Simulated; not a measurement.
# Cd4P6Br2, PBE: a self-consistent calculation at fixed positions

Program: an electronic-structure code (development build), plane waves with its own PAW datasets. The cell is strained, with displaced atoms. It was generated, and needn't be a real material.

## Input

Lengths are in Å, energies in eV and positions fractional. Keys for the starting density, mixing and convergence are left out.

```yaml
crystal:
  lattice:
    - [3.898573, 4.405149, -0.031506]
    - [3.948373, -4.449409, -0.008995]
    - [1.345901, 0.01098, -7.167349]
  atoms:
    - { symbol: Cd, position: [0.171786, 0.848867, 0.977675] }
    - { symbol: Cd, position: [0.81815, 0.14096, 0.492412] }
    - { symbol: Cd, position: [0.650125, 0.347651, 0.922599] }
    - { symbol: Cd, position: [0.387632, 0.638157, 0.440431] }
    - { symbol: P, position: [0.174903, 0.063919, 0.659179] }
    - { symbol: P, position: [0.080325, 0.168767, 0.224269] }
    - { symbol: P, position: [0.04943, 0.464374, 0.000349] }
    - { symbol: P, position: [0.431604, 0.075961, 0.488752] }
    - { symbol: P, position: [0.442757, 0.337778, 0.218591] }
    - { symbol: P, position: [0.372016, 0.427706, 0.695994] }
    - { symbol: Br, position: [0.649634, 0.870549, 0.907816] }
    - { symbol: Br, position: [0.860591, 0.606702, 0.469391] }
kpoints:
  mp_grid: { grid: [3, 3, 3], shift: [0.0, 0.0, 0.0] }
magnetization:
  spin_polarized: false
scf:
  occupations: { method: fermi_dirac }
  lower_state_search: "off"
hamiltonian:
  pseudopotentials: { kind: paw }
  xc: pbe
basis:
  ecutwfc: 420
```

## Result

- Free energy: -43115.5698 eV per cell, -3592.9642 eV per atom (its zero depends on the PAW datasets)
- Energy extrapolated to zero smearing: -43115.5681 eV per cell
- Valence electrons: 124
- k-points at the start of the run: 14
- Spin: not polarised

Electrons near each atom are the smooth valence density's integral over a sphere (radii in Å: Cd 1.40, P 1.39, Br 1.40). The spheres may overlap, only waves up to 11 Å⁻¹ are summed, and the values aren't ionic charges.

| Atom | Electrons |
|---|---|
| Cd 1 | 18.87 |
| Cd 2 | 19.07 |
| Cd 3 | 18.93 |
| Cd 4 | 19.08 |
| P 5 | 5.17 |
| P 6 | 4.74 |
| P 7 | 4.60 |
| P 8 | 5.40 |
| P 9 | 4.75 |
| P 10 | 4.82 |
| Br 11 | 6.10 |
| Br 12 | 6.11 |

Long-wave Fourier components of the smooth valence density, as its integral over the cell times exp(-iG·r), in electrons:

| h k l | d, Å | Re | Im |
|---|---|---|---|
| 0 0 1 | 7.160 | -4.01 | 4.65 |
| 0 1 0 | 5.847 | -1.08 | -5.06 |
| 1 0 0 | 5.778 | -8.82 | 0.06 |
| 0 1 1 | 4.877 | 4.22 | 6.01 |
| 1 0 1 | 4.855 | -2.53 | -7.77 |
| 1 -1 0 | 4.427 | -13.3 | -1.29 |
| 0 1 -1 | 4.246 | -3.65 | 0.82 |
| 1 0 -1 | 4.207 | 11.0 | -4.03 |
| 1 1 0 | 3.852 | 48.8 | -0.48 |
| 1 -1 1 | 3.774 | 6.89 | -45.8 |
| 1 -1 -1 | 3.757 | -17.5 | -40.5 |
| 1 1 1 | 3.697 | -1.11 | 0.80 |
| 0 0 2 | 3.580 | 50.9 | 27.7 |
| 0 1 2 | 3.264 | -0.68 | -1.63 |

This state isn't known to be the ground state.
